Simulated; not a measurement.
# B2Co2Pt, r2SCAN: a self-consistent calculation at fixed positions

Program: an electronic-structure code (development build), plane waves with its own PAW datasets. The cell is a known structure type with other elements put in, at an estimated volume. It was generated, and needn't be a real material.

## Input

Lengths are in Å, energies in eV and positions fractional. Keys for the starting density, mixing and convergence are left out.

```yaml
crystal:
  lattice:
    - [0.0, 3.263117, 0.0]
    - [3.263117, 0.0, 0.0]
    - [1.631558, 1.631558, -4.35992]
  atoms:
    - { symbol: B, position: [0.375, 0.375, 0.25] }
    - { symbol: B, position: [0.625, 0.625, 0.75] }
    - { symbol: Co, position: [0.75, 0.25, 0.5] }
    - { symbol: Co, position: [0.25, 0.75, 0.5] }
    - { symbol: Pt, position: [0.0, 0.0, 0.0] }
kpoints:
  mp_grid: { grid: [6, 6, 4], shift: [0.5, 0.5, 0.0] }
magnetization:
  spin_polarized: false
scf:
  occupations: { method: fermi_dirac }
  lower_state_search: "off"
hamiltonian:
  pseudopotentials: { kind: paw }
  xc: r2scan
basis:
  ecutwfc: 500
```

## Result

- Free energy: -23112.4462 eV per cell, -4622.4892 eV per atom (its zero depends on the PAW datasets)
- Energy extrapolated to zero smearing: -23112.3788 eV per cell
- Valence electrons: 58
- k-points at the start of the run: 45
- Spin: not polarised

Electrons near each atom are the smooth valence density's integral over a sphere (radii in Å: B 1.15, Co 1.39, Pt 1.40). The spheres may overlap, only waves up to 11 Å⁻¹ are summed, and the values aren't ionic charges.

| Atom | Electrons |
|---|---|
| B 1 | 3.18 |
| B 2 | 3.18 |
| Co 3 | 18.07 |
| Co 4 | 18.07 |
| Pt 5 | 17.09 |

Long-wave Fourier components of the smooth valence density, as its integral over the cell times exp(-iG·r), in electrons:

| h k l | d, Å | Re | Im |
|---|---|---|---|
| 0 0 1 | 4.360 | -15.3 | 0.00 |
| 0 1 0 | 3.056 | 9.10 | 0.00 |
| 0 1 1 | 3.056 | 9.10 | 0.00 |
| 1 0 0 | 3.056 | 9.10 | 0.00 |
| 1 0 1 | 3.056 | 9.10 | 0.00 |
| 1 1 1 | 2.307 | -12.0 | 0.00 |
| 1 -1 0 | 2.307 | -12.0 | 0.00 |
| 0 0 2 | 2.180 | 26.6 | 0.00 |
| 0 1 2 | 2.170 | 8.41 | 0.00 |
| 1 0 2 | 2.170 | 8.41 | 0.00 |
| 0 1 -1 | 2.170 | 8.41 | 0.00 |
| 1 0 -1 | 2.170 | 8.41 | 0.00 |
| 1 1 0 | 2.039 | 25.9 | 0.00 |
| 1 1 2 | 2.039 | 25.9 | 0.00 |

This state isn't known to be the ground state.
